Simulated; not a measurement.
# Pd2CeGa3Co2C2O6, PBE: a self-consistent calculation at fixed positions

Program: an electronic-structure code (development build), plane waves with its own PAW datasets. The cell is a stack of two films. It was generated, and needn't be a real material.

## Input

Lengths are in Å, energies in eV and positions fractional. Keys for the starting density, mixing and convergence are left out.

```yaml
crystal:
  lattice:
    - [4.485345, 0.102039, -0.015885]
    - [0.126628, 5.66291, 0.104288]
    - [-0.032402, 0.17142, 9.27074]
  atoms:
    - { symbol: Pd, position: [0.515287, 0.196872, 0.114532] }
    - { symbol: Pd, position: [0.50413, 0.195935, 0.433864] }
    - { symbol: Ce, position: [0.503515, 0.690718, 0.276907] }
    - { symbol: Ga, position: [0.006461, 0.20378, 0.281486] }
    - { symbol: Ga, position: [0.019511, 0.44857, 0.041242] }
    - { symbol: Ga, position: [0.001346, 0.957062, 0.043023] }
    - { symbol: Co, position: [0.773723, 0.402656, 0.570992] }
    - { symbol: Co, position: [0.285062, 0.900514, 0.568682] }
    - { symbol: C, position: [0.786553, 0.977788, 0.773402] }
    - { symbol: C, position: [0.271665, 0.495541, 0.781959] }
    - { symbol: O, position: [0.917281, 0.090535, 0.661565] }
    - { symbol: O, position: [0.50044, 0.986365, 0.778255] }
    - { symbol: O, position: [0.916256, 0.901639, 0.898812] }
    - { symbol: O, position: [0.138944, 0.392987, 0.891867] }
    - { symbol: O, position: [0.562504, 0.488765, 0.779344] }
    - { symbol: O, position: [0.131679, 0.595114, 0.66813] }
kpoints:
  mp_grid: { grid: [4, 3, 2], shift: [0.5, 0.0, 0.5] }
magnetization:
  spin_polarized: false
scf:
  occupations: { method: fermi_dirac }
  lower_state_search: "off"
hamiltonian:
  pseudopotentials: { kind: paw }
  xc: pbe
basis:
  ecutwfc: 420
```

## Result

- Free energy: -46016.4595 eV per cell, -2876.0287 eV per atom (its zero depends on the PAW datasets)
- Energy extrapolated to zero smearing: -46016.1049 eV per cell
- Valence electrons: 165
- k-points at the start of the run: 12
- Spin: not polarised

Electrons near each atom are the smooth valence density's integral over a sphere (radii in Å: Pd 1.40, Ce 1.40, Ga 1.40, Co 1.39, C 1.06, O 0.95). The spheres may overlap, only waves up to 11 Å⁻¹ are summed, and the values aren't ionic charges.

| Atom | Electrons |
|---|---|
| Pd 1 | 17.32 |
| Pd 2 | 17.51 |
| Ce 3 | 9.21 |
| Ga 4 | 12.02 |
| Ga 5 | 13.50 |
| Ga 6 | 14.01 |
| Co 7 | 16.60 |
| Co 8 | 16.39 |
| C 9 | 5.50 |
| C 10 | 5.63 |
| O 11 | 5.86 |
| O 12 | 5.89 |
| O 13 | 6.28 |
| O 14 | 6.19 |
| O 15 | 5.86 |
| O 16 | 5.89 |

Long-wave Fourier components of the smooth valence density, as its integral over the cell times exp(-iG·r), in electrons:

| h k l | d, Å | Re | Im |
|---|---|---|---|
| 0 0 1 | 9.266 | -6.19 | 2.46 |
| 0 1 0 | 5.656 | 10.8 | -32.7 |
| 0 1 1 | 4.909 | -19.7 | -3.66 |
| 0 1 -1 | 4.750 | 17.6 | 8.32 |
| 0 0 2 | 4.633 | 14.4 | -24.0 |
| 1 0 0 | 4.482 | 0.38 | -0.35 |
| 1 0 -1 | 4.048 | 22.3 | -8.26 |
| 1 0 1 | 4.022 | 22.7 | 6.48 |
| 0 1 2 | 3.651 | 2.29 | -8.15 |
| 1 1 0 | 3.593 | 10.2 | -1.14 |
| 0 1 -2 | 3.520 | 4.93 | -5.67 |
| 1 -1 0 | 3.438 | -20.3 | -14.1 |
| 1 1 1 | 3.369 | -14.2 | 31.5 |
| 1 1 -1 | 3.331 | -13.4 | 19.7 |

This state isn't known to be the ground state.
